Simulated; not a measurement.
# SrBi2O6F, r2SCAN: a self-consistent calculation at fixed positions

Program: an electronic-structure code (development build), plane waves with its own PAW datasets. The cell is a crystal's, with a point defect. It was generated, and needn't be a real material.

## Input

Lengths are in Å, energies in eV and positions fractional. Keys for the starting density, mixing and convergence are left out.

```yaml
crystal:
  lattice:
    - [2.884047, 4.99677, -1.1e-05]
    - [-2.884112, 4.996808, -0.001516]
    - [0.001451, -0.000849, 5.558615]
  atoms:
    - { symbol: Sr, position: [0.007927, 0.011548, 0.011936] }
    - { symbol: Bi, position: [0.322998, 0.302453, 0.493891] }
    - { symbol: Bi, position: [0.674736, 0.655027, 0.503337] }
    - { symbol: O, position: [0.630093, 0.401355, 0.263623] }
    - { symbol: O, position: [0.98222, 0.632771, 0.259722] }
    - { symbol: O, position: [0.394104, 0.011658, 0.27646] }
    - { symbol: O, position: [0.037801, 0.350523, 0.741512] }
    - { symbol: O, position: [0.338948, 0.634391, 0.728021] }
    - { symbol: O, position: [0.656731, 0.987405, 0.771505] }
    - { symbol: F, position: [0.665094, 0.713492, 0.929392] }
kpoints:
  mp_grid: { grid: [4, 4, 3], shift: [0.0, 0.0, 0.5] }
magnetization:
  spin_polarized: false
scf:
  occupations: { method: fermi_dirac }
  lower_state_search: "off"
hamiltonian:
  pseudopotentials: { kind: paw }
  xc: r2scan
basis:
  ecutwfc: 500
```

## Result

- Free energy: -32589.7639 eV per cell, -3258.9764 eV per atom (its zero depends on the PAW datasets)
- Energy extrapolated to zero smearing: -32589.7003 eV per cell
- Valence electrons: 83
- k-points at the start of the run: 26
- Spin: not polarised

Electrons near each atom are the smooth valence density's integral over a sphere (radii in Å: Sr 1.40, Bi 1.40, O 0.95, F 0.96). The spheres may overlap, only waves up to 11 Å⁻¹ are summed, and the values aren't ionic charges.

| Atom | Electrons |
|---|---|
| Sr 1 | 7.97 |
| Bi 2 | 12.95 |
| Bi 3 | 12.72 |
| O 4 | 5.56 |
| O 5 | 5.54 |
| O 6 | 5.69 |
| O 7 | 5.61 |
| O 8 | 5.48 |
| O 9 | 5.45 |
| F 10 | 6.58 |

Long-wave Fourier components of the smooth valence density, as its integral over the cell times exp(-iG·r), in electrons:

| h k l | d, Å | Re | Im |
|---|---|---|---|
| 0 0 1 | 5.559 | -12.2 | 1.99 |
| 1 1 0 | 4.997 | -16.3 | -6.00 |
| 0 1 0 | 4.996 | -8.63 | 4.98 |
| 1 0 0 | 4.996 | -9.46 | 4.86 |
| 0 1 -1 | 3.717 | 16.4 | 5.62 |
| 1 1 -1 | 3.717 | 12.2 | -0.85 |
| 1 0 1 | 3.716 | 11.6 | 6.03 |
| 1 1 1 | 3.716 | 12.7 | -3.04 |
| 1 0 -1 | 3.715 | 11.9 | 5.52 |
| 0 1 1 | 3.715 | 11.1 | 5.82 |
| 1 2 0 | 2.885 | 8.59 | 2.19 |
| 2 1 0 | 2.885 | 12.5 | 0.28 |
| 1 -1 0 | 2.884 | 14.1 | 0.89 |
| 0 0 2 | 2.779 | -2.86 | 5.75 |

This state isn't known to be the ground state.
